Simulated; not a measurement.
# BiRuF6, r2SCAN: a self-consistent calculation at fixed positions

Program: an electronic-structure code (development build), plane waves with its own PAW datasets. The cell is a known structure type with other elements put in, at an estimated volume. It was generated, and needn't be a real material.

## Input

Lengths are in Å, energies in eV and positions fractional. Keys for the starting density, mixing and convergence are left out.

```yaml
crystal:
  lattice:
    - [2.68832015, 4.65630757, 0.0]
    - [-2.68832015, 4.65630757, 0.0]
    - [-2.68832015, 1.55209887, 4.82481461]
  atoms:
    - { symbol: Bi, position: [0.5, 0.0, 0.5] }
    - { symbol: Ru, position: [0.0, 0.0, 0.0] }
    - { symbol: F, position: [0.238, 0.1248, 0.7609] }
    - { symbol: F, position: [0.6372, 0.4771, 0.7609] }
    - { symbol: F, position: [0.8857, 0.8763, 0.7609] }
    - { symbol: F, position: [0.762, 0.8752, 0.2391] }
    - { symbol: F, position: [0.3628, 0.5229, 0.2391] }
    - { symbol: F, position: [0.1143, 0.1237, 0.2391] }
kpoints:
  mp_grid: { grid: [4, 5, 4], shift: [0.0, 0.0, 0.0] }
magnetization:
  spin_polarized: false
scf:
  occupations: { method: fermi_dirac }
  lower_state_search: "off"
hamiltonian:
  pseudopotentials: { kind: paw }
  xc: r2scan
basis:
  ecutwfc: 500
```

## Result

- Free energy: -23159.5233 eV per cell, -2894.9404 eV per atom (its zero depends on the PAW datasets)
- Energy extrapolated to zero smearing: -23159.4012 eV per cell
- Valence electrons: 73
- k-points at the start of the run: 42
- Spin: not polarised

Electrons near each atom are the smooth valence density's integral over a sphere (radii in Å: Bi 1.40, Ru 1.40, F 0.96). The spheres may overlap, only waves up to 11 Å⁻¹ are summed, and the values aren't ionic charges.

| Atom | Electrons |
|---|---|
| Bi 1 | 12.76 |
| Ru 2 | 15.38 |
| F 3 | 6.77 |
| F 4 | 6.77 |
| F 5 | 6.77 |
| F 6 | 6.77 |
| F 7 | 6.77 |
| F 8 | 6.77 |

Long-wave Fourier components of the smooth valence density, as its integral over the cell times exp(-iG·r), in electrons:

| h k l | d, Å | Re | Im |
|---|---|---|---|
| 0 0 1 | 4.825 | 4.30 | 0.00 |
| 1 0 0 | 4.433 | 3.91 | 0.00 |
| 1 1 0 | 4.433 | 3.91 | 0.00 |
| 0 1 1 | 4.433 | 3.91 | 0.00 |
| 1 0 -1 | 3.916 | 26.3 | 0.00 |
| 1 1 1 | 3.916 | 26.3 | 0.00 |
| 0 1 0 | 3.916 | 26.3 | 0.00 |
| 0 1 2 | 2.857 | 12.2 | 0.00 |
| 1 0 1 | 2.857 | 12.2 | 0.00 |
| 1 1 -1 | 2.857 | 12.2 | 0.00 |
| 2 1 0 | 2.688 | 1.23 | 0.00 |
| 1 2 1 | 2.688 | 1.23 | 0.00 |
| 1 -1 -1 | 2.688 | 1.23 | 0.00 |
| 1 0 -2 | 2.458 | 0.37 | 0.00 |

This state isn't known to be the ground state.
